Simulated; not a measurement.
# Si2Ir2Lu, PBE: a self-consistent calculation at fixed positions

Program: an electronic-structure code (development build), plane waves with its own PAW datasets. The cell is a known structure type with other elements put in, at an estimated volume. It was generated, and needn't be a real material.

## Input

Lengths are in Å, energies in eV and positions fractional. Keys for the starting density, mixing and convergence are left out.

```yaml
crystal:
  lattice:
    - [0.0, 4.06741688, 0.0]
    - [4.06741688, 0.0, 0.0]
    - [2.03370844, 2.03370844, -4.94495821]
  atoms:
    - { symbol: Si, position: [0.375, 0.375, 0.25] }
    - { symbol: Si, position: [0.625, 0.625, 0.75] }
    - { symbol: Ir, position: [0.75, 0.25, 0.5] }
    - { symbol: Ir, position: [0.25, 0.75, 0.5] }
    - { symbol: Lu, position: [0.0, 0.0, 0.0] }
kpoints:
  mp_grid: { grid: [5, 5, 4], shift: [0.5, 0.5, 0.5] }
magnetization:
  spin_polarized: false
scf:
  occupations: { method: gaussian, width: 0.011 }
  lower_state_search: "off"
hamiltonian:
  pseudopotentials: { kind: paw }
  xc: pbe
basis:
  ecutwfc: 420
```

## Result

- Free energy: -39879.7311 eV per cell, -7975.9462 eV per atom (its zero depends on the PAW datasets)
- Energy extrapolated to zero smearing: -39879.7311 eV per cell
- Valence electrons: 67
- k-points at the start of the run: 30
- Spin: not polarised

Electrons near each atom are the smooth valence density's integral over a sphere (radii in Å: Si 1.40, Ir 1.40, Lu 1.40). The spheres may overlap, only waves up to 11 Å⁻¹ are summed, and the values aren't ionic charges.

| Atom | Electrons |
|---|---|
| Si 1 | 4.11 |
| Si 2 | 4.11 |
| Ir 3 | 16.32 |
| Ir 4 | 16.32 |
| Lu 5 | 22.81 |

Long-wave Fourier components of the smooth valence density, as the integral over the cell of the density times exp(-iG·r), in electrons:

| h k l | d, Å | Re | Im |
|---|---|---|---|
| 0 0 1 | 4.945 | -6.37 | 0.00 |
| 0 1 0 | 3.762 | 16.7 | 0.00 |
| 0 1 1 | 3.762 | 16.7 | 0.00 |
| 1 0 0 | 3.762 | 16.7 | 0.00 |
| 1 0 1 | 3.762 | 16.7 | 0.00 |
| 1 1 1 | 2.876 | -0.52 | 0.00 |
| 1 -1 0 | 2.876 | -0.53 | 0.00 |
| 0 1 2 | 2.561 | 16.3 | 0.00 |
| 0 1 -1 | 2.561 | 16.3 | 0.00 |
| 1 0 2 | 2.561 | 16.3 | 0.00 |
| 1 0 -1 | 2.561 | 16.3 | 0.00 |
| 1 1 0 | 2.486 | 31.1 | 0.00 |
| 1 1 2 | 2.486 | 31.1 | 0.00 |
| 1 -1 1 | 2.486 | 31.1 | 0.00 |

This state isn't known to be the ground state.
